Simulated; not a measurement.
# RuNaO2, PBE with spin-orbit coupling: a self-consistent calculation at fixed positions

Program: an electronic-structure code (development build), plane waves with its own PAW datasets. The cell is strained, with displaced atoms. It was generated, and needn't be a real material.

## Input

Lengths are in Å, energies in eV and positions fractional. Keys for the starting density, mixing and convergence are left out.

```yaml
crystal:
  lattice:
    - [1.558763, 2.698415, 0.000291]
    - [-1.557831, 2.697876, 0.000168]
    - [-8.8e-05, -1.798277, 5.674567]
  atoms:
    - { symbol: Ru, position: [0.408487, 0.599797, 0.484794], spin: 2, spin_axis: [-1.0e-05, -0.30209, 0.95328] }
    - { symbol: Na, position: [0.99686, 0.983595, 0.987462] }
    - { symbol: O, position: [0.272726, 0.144238, 0.696179] }
    - { symbol: O, position: [0.781538, 0.705225, 0.30535] }
kpoints:
  mp_grid: { grid: [7, 7, 3], shift: [0.5, 0.5, 0.0] }
magnetization:
  noncollinear: true
  spin_orbit: true
scf:
  occupations: { method: gaussian, width: 0.2738 }
hamiltonian:
  pseudopotentials: { kind: paw_fr }
  xc: pbe
basis:
  ecutwfc: 420
```

## Result

- Free energy: -8499.2862 eV per cell, -2124.8216 eV per atom (its zero depends on the PAW datasets)
- Energy extrapolated to zero smearing: -8499.2515 eV per cell
- Valence electrons: 37
- k-points at the start of the run: 147
- Spin: spinor wavefunctions
- Total spin moment of the cell: about (-0.2, -0.8, 0.2) μB

Electrons near each atom are the smooth valence density's integral over a sphere (radii in Å: Ru 1.40, Na 1.40, O 0.95). The spheres may overlap, only waves up to 11 Å⁻¹ are summed, and the values aren't ionic charges. The spin moments are the program's own, under a smooth weight round each atom that overlaps its neighbours', so an atom can show some of a neighbour's spin and they needn't add up to the total.

| Atom | Electrons | Spin moment (x, y, z), μB |
|---|---|---|
| Ru 1 | 15.95 | -0.17, -0.54, 0.10 |
| Na 2 | 8.37 | 0.00, -0.01, 0.00 |
| O 3 | 5.76 | -0.05, -0.15, 0.03 |
| O 4 | 5.75 | -0.05, -0.16, 0.03 |

Long-wave Fourier components of the smooth valence density, as the integral over the cell of the density times exp(-iG·r), in electrons:

| h k l | d, Å | Re | Im |
|---|---|---|---|
| 0 0 1 | 5.675 | -9.32 | -0.64 |
| 0 0 2 | 2.837 | 8.57 | 2.83 |
| 1 0 0 | 2.666 | -0.64 | -4.58 |
| 0 1 0 | 2.665 | 0.82 | 6.34 |
| 1 1 -1 | 2.665 | -1.20 | 1.85 |
| 1 0 -1 | 2.573 | 6.08 | 4.76 |
| 0 1 -1 | 2.572 | 5.32 | -8.90 |
| 1 1 0 | 2.572 | 7.08 | -2.03 |
| 1 0 1 | 2.280 | 17.8 | 3.82 |
| 0 1 1 | 2.279 | 17.4 | 0.23 |
| 1 1 -2 | 2.279 | 18.6 | 0.04 |
| 1 0 -2 | 2.115 | 3.37 | -3.84 |
| 1 1 1 | 2.115 | 2.16 | 1.83 |
| 0 1 -2 | 2.115 | 3.94 | 5.69 |

This state isn't known to be the ground state.
